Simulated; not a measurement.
# TeCu2Na2O6, r2SCAN: a self-consistent calculation at fixed positions

Program: an electronic-structure code (development build), plane waves with its own PAW datasets. The cell is a slab in vacuum. It was generated, and needn't be a real material.

## Input

Lengths are in Å, energies in eV and positions fractional. Keys for the starting density, mixing and convergence are left out.

```yaml
crystal:
  lattice:
    - [5.784212, 0.0, 0.0]
    - [-2.397909, -5.518839, 0.0]
    - [0.0, 0.0, 13.880869]
  atoms:
    - { symbol: Te, position: [0.58188, 0.99887, 0.262309] }
    - { symbol: Cu, position: [0.583177, 0.997994, 0.052751] }
    - { symbol: Cu, position: [0.083636, 0.99668, 0.15759] }
    - { symbol: Na, position: [0.081137, 0.505008, 0.065548] }
    - { symbol: Na, position: [0.585763, 0.504658, 0.145712] }
    - { symbol: O, position: [0.88773, 0.78703, 0.052308] }
    - { symbol: O, position: [0.27038, 0.20918, 0.051121] }
    - { symbol: O, position: [0.778299, 0.210039, 0.160212] }
    - { symbol: O, position: [0.389324, 0.784972, 0.161675] }
    - { symbol: O, position: [0.826244, 0.830908, 0.263953] }
    - { symbol: O, position: [0.347674, 0.159463, 0.261972] }
kpoints:
  mp_grid: { grid: [4, 3, 1], shift: [0.0, 0.5, 0.0] }
magnetization:
  spin_polarized: false
scf:
  occupations: { method: methfessel_paxton, width: 0.2005 }
  lower_state_search: "off"
hamiltonian:
  pseudopotentials: { kind: paw }
  xc: r2scan
basis:
  ecutwfc: 500
```

## Result

- Free energy: -26636.0838 eV per cell, -2421.4622 eV per atom (its zero depends on the PAW datasets)
- Energy extrapolated to zero smearing: -26636.0804 eV per cell
- Valence electrons: 108
- k-points at the start of the run: 7
- Spin: not polarised

Electrons near each atom are the smooth valence density's integral over a sphere (radii in Å: Te 1.40, Cu 1.40, Na 1.40, O 0.95). The spheres may overlap, only waves up to 11 Å⁻¹ are summed, and the values aren't ionic charges.

| Atom | Electrons |
|---|---|
| Te 1 | 14.59 |
| Cu 2 | 18.26 |
| Cu 3 | 18.66 |
| Na 4 | 8.32 |
| Na 5 | 8.42 |
| O 6 | 5.45 |
| O 7 | 5.43 |
| O 8 | 5.72 |
| O 9 | 5.73 |
| O 10 | 5.57 |
| O 11 | 5.62 |

Long-wave Fourier components of the smooth valence density, as its integral over the cell times exp(-iG·r), in electrons:

| h k l | d, Å | Re | Im |
|---|---|---|---|
| 0 0 1 | 13.881 | 56.7 | -73.4 |
| 0 0 2 | 6.940 | -10.6 | -54.7 |
| 0 1 0 | 5.519 | 42.6 | 1.40 |
| 1 0 0 | 5.305 | -11.4 | 6.81 |
| 0 1 1 | 5.128 | 17.0 | -30.9 |
| 0 1 -1 | 5.128 | 14.9 | 32.3 |
| 1 0 1 | 4.955 | 3.58 | 9.19 |
| 1 0 -1 | 4.955 | -6.06 | -7.26 |
| 1 -1 0 | 4.930 | -2.82 | 0.98 |
| 1 -1 1 | 4.646 | -5.40 | 0.03 |
| 1 -1 -1 | 4.646 | -1.74 | 4.05 |
| 0 0 3 | 4.627 | -11.2 | -14.9 |
| 0 1 2 | 4.320 | -11.8 | -13.5 |
| 0 1 -2 | 4.320 | -13.3 | 13.0 |

This state isn't known to be the ground state.
